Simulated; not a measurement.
# I2F4CaSn4, PBE: a self-consistent calculation at fixed positions

Program: an electronic-structure code (development build), plane waves with its own PAW datasets. The cell is a stack of two films. It was generated, and needn't be a real material.

## Input

Lengths are in Å, energies in eV and positions fractional. Keys for the starting density, mixing and convergence are left out.

```yaml
crystal:
  lattice:
    - [4.935346, -0.011184, 0.050189]
    - [0.015817, -6.979082, -0.102267]
    - [0.09176, 0.13221, 9.46175]
  atoms:
    - { symbol: I, position: [0.12273, 0.813565, 0.117623] }
    - { symbol: I, position: [0.648733, 0.312478, 0.381154] }
    - { symbol: F, position: [0.634985, 0.062211, 0.108682] }
    - { symbol: F, position: [0.138425, 0.574102, 0.373203] }
    - { symbol: F, position: [0.646376, 0.586538, 0.11565] }
    - { symbol: F, position: [0.094144, 0.066028, 0.377801] }
    - { symbol: Ca, position: [0.325112, 0.222132, 0.645568] }
    - { symbol: Sn, position: [0.8403, 0.692042, 0.649073] }
    - { symbol: Sn, position: [0.40048, 0.706578, 0.622366] }
    - { symbol: Sn, position: [0.859139, 0.944513, 0.847576] }
    - { symbol: Sn, position: [0.873028, 0.475525, 0.845174] }
kpoints:
  mp_grid: { grid: [4, 3, 2], shift: [0.0, 0.5, 0.0] }
magnetization:
  spin_polarized: false
scf:
  occupations: { method: fermi_dirac }
  lower_state_search: "off"
hamiltonian:
  pseudopotentials: { kind: paw }
  xc: pbe
basis:
  ecutwfc: 420
```

## Result

- Free energy: -44162.2042 eV per cell, -4014.7458 eV per atom (its zero depends on the PAW datasets)
- Energy extrapolated to zero smearing: -44162.0340 eV per cell
- Valence electrons: 128
- k-points at the start of the run: 14
- Spin: not polarised

Electrons near each atom are the smooth valence density's integral over a sphere (radii in Å: I 1.40, F 0.96, Ca 1.40, Sn 1.40). The spheres may overlap, only waves up to 11 Å⁻¹ are summed, and the values aren't ionic charges.

| Atom | Electrons |
|---|---|
| I 1 | 14.71 |
| I 2 | 14.84 |
| F 3 | 6.52 |
| F 4 | 6.54 |
| F 5 | 6.51 |
| F 6 | 6.53 |
| Ca 7 | 8.31 |
| Sn 8 | 12.90 |
| Sn 9 | 12.50 |
| Sn 10 | 12.16 |
| Sn 11 | 12.21 |

Long-wave Fourier components of the smooth valence density, as its integral over the cell times exp(-iG·r), in electrons:

| h k l | d, Å | Re | Im |
|---|---|---|---|
| 0 0 1 | 9.457 | -7.01 | 7.67 |
| 0 1 0 | 6.977 | -6.18 | 18.4 |
| 0 1 -1 | 5.693 | 23.5 | 16.6 |
| 0 1 1 | 5.539 | 0.71 | 6.33 |
| 1 0 0 | 4.935 | 11.2 | 15.6 |
| 0 0 2 | 4.729 | -8.01 | -7.89 |
| 1 0 1 | 4.411 | 3.10 | 16.2 |
| 1 0 -1 | 4.340 | 21.4 | 5.71 |
| 1 1 0 | 4.038 | 12.9 | 7.41 |
| 1 -1 0 | 4.019 | -1.60 | -23.9 |
| 0 1 -2 | 3.968 | -31.1 | 3.31 |
| 0 1 2 | 3.863 | 34.7 | -6.47 |
| 1 -1 1 | 3.744 | -12.2 | 12.4 |
| 1 1 -1 | 3.714 | -5.53 | 28.0 |

This state isn't known to be the ground state.
